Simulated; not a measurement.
# Fe2O6La2, PBEsol +U: a self-consistent calculation at fixed positions

Program: an electronic-structure code (development build), plane waves with its own PAW datasets. The cell is a known structure type with other elements put in, at an estimated volume. It was generated, and needn't be a real material.

## Input

Lengths are in Å, energies in eV and positions fractional. Keys for the starting density, mixing and convergence are left out.

```yaml
crystal:
  lattice:
    - [4.01042006, 0.0, 0.0]
    - [0.0, 4.01042006, 0.0]
    - [0.0, 0.0, 8.02084012]
  atoms:
    - { symbol: Fe, position: [0.0, 0.0, 0.0], spin: 5.0 }
    - { symbol: Fe, position: [0.0, 0.0, 0.5], spin: 5.0 }
    - { symbol: O, position: [0.5, 0.0, 0.0] }
    - { symbol: O, position: [0.5, 0.0, 0.5] }
    - { symbol: O, position: [0.0, 0.5, 0.0] }
    - { symbol: O, position: [0.0, 0.5, 0.5] }
    - { symbol: O, position: [0.0, 0.0, 0.25] }
    - { symbol: O, position: [0.0, 0.0, 0.75] }
    - { symbol: La, position: [0.5, 0.5, 0.25] }
    - { symbol: La, position: [0.5, 0.5, 0.75] }
kpoints:
  mp_grid: { grid: [5, 5, 3], shift: [0.5, 0.5, 0.5] }
magnetization:
  spin_polarized: true
scf:
  occupations: { method: fermi_dirac }
  lower_state_search: full
hamiltonian:
  pseudopotentials: { kind: paw }
  xc: pbesol
  hubbard:
    projectors: all-electron-ortho-atomic
    sites: [{ species: Fe, l: d, u_eff: 2.26 }]
basis:
  ecutwfc: 420
```

## Result

- Free energy: -24590.9056 eV per cell, -2459.0906 eV per atom (its zero depends on the PAW datasets)
- Energy extrapolated to zero smearing: -24590.8823 eV per cell
- Valence electrons: 90
- k-points at the start of the run: 38 (the crystal's symmetry wasn't imposed)
- Spin: collinear
- Total spin moment of the cell: about 0.0 μB

Electrons near each atom are the smooth valence density's integral over a sphere (radii in Å: Fe 1.40, O 0.95, La 1.40). The spheres may overlap, only waves up to 11 Å⁻¹ are summed, and the values aren't ionic charges. The spin moments are the program's own, from other spheres that don't overlap.

| Atom | Electrons | Spin moment, μB |
|---|---|---|
| Fe 1 | 15.99 | -3.74 |
| Fe 2 | 15.98 | 3.74 |
| O 3 | 5.64 | -0.17 |
| O 4 | 5.64 | 0.17 |
| O 5 | 5.64 | -0.17 |
| O 6 | 5.64 | 0.17 |
| O 7 | 5.64 | 0.00 |
| O 8 | 5.64 | 0.00 |
| La 9 | 8.00 | 0.00 |
| La 10 | 8.00 | 0.00 |

Long-wave Fourier components of the smooth valence density, as its integral over the cell times exp(-iG·r), in electrons:

| h k l | d, Å | Re | Im |
|---|---|---|---|
| 0 0 2 | 4.010 | 24.2 | 0.00 |
| 0 1 0 | 4.010 | 24.2 | 0.00 |
| 1 0 0 | 4.010 | 24.2 | 0.00 |
| 0 1 2 | 2.836 | 20.2 | 0.00 |
| 0 1 -2 | 2.836 | 20.2 | 0.00 |
| 1 0 2 | 2.836 | 20.2 | 0.00 |
| 1 0 -2 | 2.836 | 20.2 | 0.00 |
| 1 1 0 | 2.836 | 20.2 | 0.00 |
| 1 -1 0 | 2.836 | 20.2 | 0.00 |
| 1 1 2 | 2.315 | -7.36 | 0.00 |
| 1 1 -2 | 2.315 | -7.36 | 0.00 |
| 1 -1 2 | 2.315 | -7.36 | 0.00 |
| 1 -1 -2 | 2.315 | -7.36 | 0.00 |
| 0 0 4 | 2.005 | 37.6 | 0.00 |

This state isn't known to be the ground state.
